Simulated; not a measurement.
# Mn2P2, PBE: a self-consistent calculation at fixed positions

Program: an electronic-structure code (development build), plane waves with its own PAW datasets. The cell is a known structure type with other elements put in, at an estimated volume. It was generated, and needn't be a real material.

## Input

Lengths are in Å, energies in eV and positions fractional. Keys for the starting density, mixing and convergence are left out.

```yaml
crystal:
  lattice:
    - [5.15086231, 2.57543116, 2.57543116]
    - [2.57543116, 5.15086231, 2.57543116]
    - [2.57543116, 2.57543116, 5.15086231]
  atoms:
    - { symbol: Mn, position: [0.0, 0.0, 0.0], spin: 4.0 }
    - { symbol: Mn, position: [0.5, 0.5, 0.5], spin: 4.0 }
    - { symbol: P, position: [0.25, 0.25, 0.25] }
    - { symbol: P, position: [0.75, 0.75, 0.75] }
kpoints:
  mp_grid: { grid: [6, 6, 6], shift: [0.5, 0.5, 0.5] }
magnetization:
  spin_polarized: true
scf:
  occupations: { method: fermi_dirac }
hamiltonian:
  pseudopotentials: { kind: paw }
  xc: pbe
basis:
  ecutwfc: 420
```

## Result

- Free energy: -9309.5858 eV per cell, -2327.3964 eV per atom (its zero depends on the PAW datasets)
- Energy extrapolated to zero smearing: -9309.5508 eV per cell
- Valence electrons: 40
- k-points at the start of the run: 28
- Spin: collinear
- Total spin moment of the cell: about 7.5 μB

Electrons near each atom are the smooth valence density's integral over a sphere (radii in Å: Mn 1.40, P 1.39). The spheres may overlap, only waves up to 11 Å⁻¹ are summed, and the values aren't ionic charges. The spin moments are the program's own, from other spheres that don't overlap.

| Atom | Electrons | Spin moment, μB |
|---|---|---|
| Mn 1 | 14.15 | 3.63 |
| Mn 2 | 14.15 | 3.63 |
| P 3 | 4.51 | -0.11 |
| P 4 | 4.51 | -0.11 |

Long-wave Fourier components of the smooth valence density, as the integral over the cell of the density times exp(-iG·r), in electrons:

| h k l | d, Å | Re | Im |
|---|---|---|---|
| 2 2 2 | 2.974 | 17.1 | 0.00 |
| 0 1 1 | 2.974 | 17.1 | 0.00 |
| 1 0 1 | 2.974 | 17.1 | 0.00 |
| 1 1 0 | 2.974 | 17.1 | 0.00 |
| 1 2 1 | 2.575 | 20.9 | 0.00 |
| 1 1 2 | 2.575 | 20.9 | 0.00 |
| 2 1 1 | 2.575 | 20.9 | 0.00 |
| 3 3 2 | 1.821 | 13.8 | 0.00 |
| 2 3 3 | 1.821 | 13.8 | 0.00 |
| 3 2 3 | 1.821 | 13.8 | 0.00 |
| 0 1 -1 | 1.821 | 13.8 | 0.00 |
| 1 0 -1 | 1.821 | 13.8 | 0.00 |
| 1 -1 0 | 1.821 | 13.8 | 0.00 |
| 3 3 4 | 1.553 | 11.4 | 0.00 |

This state isn't known to be the ground state.
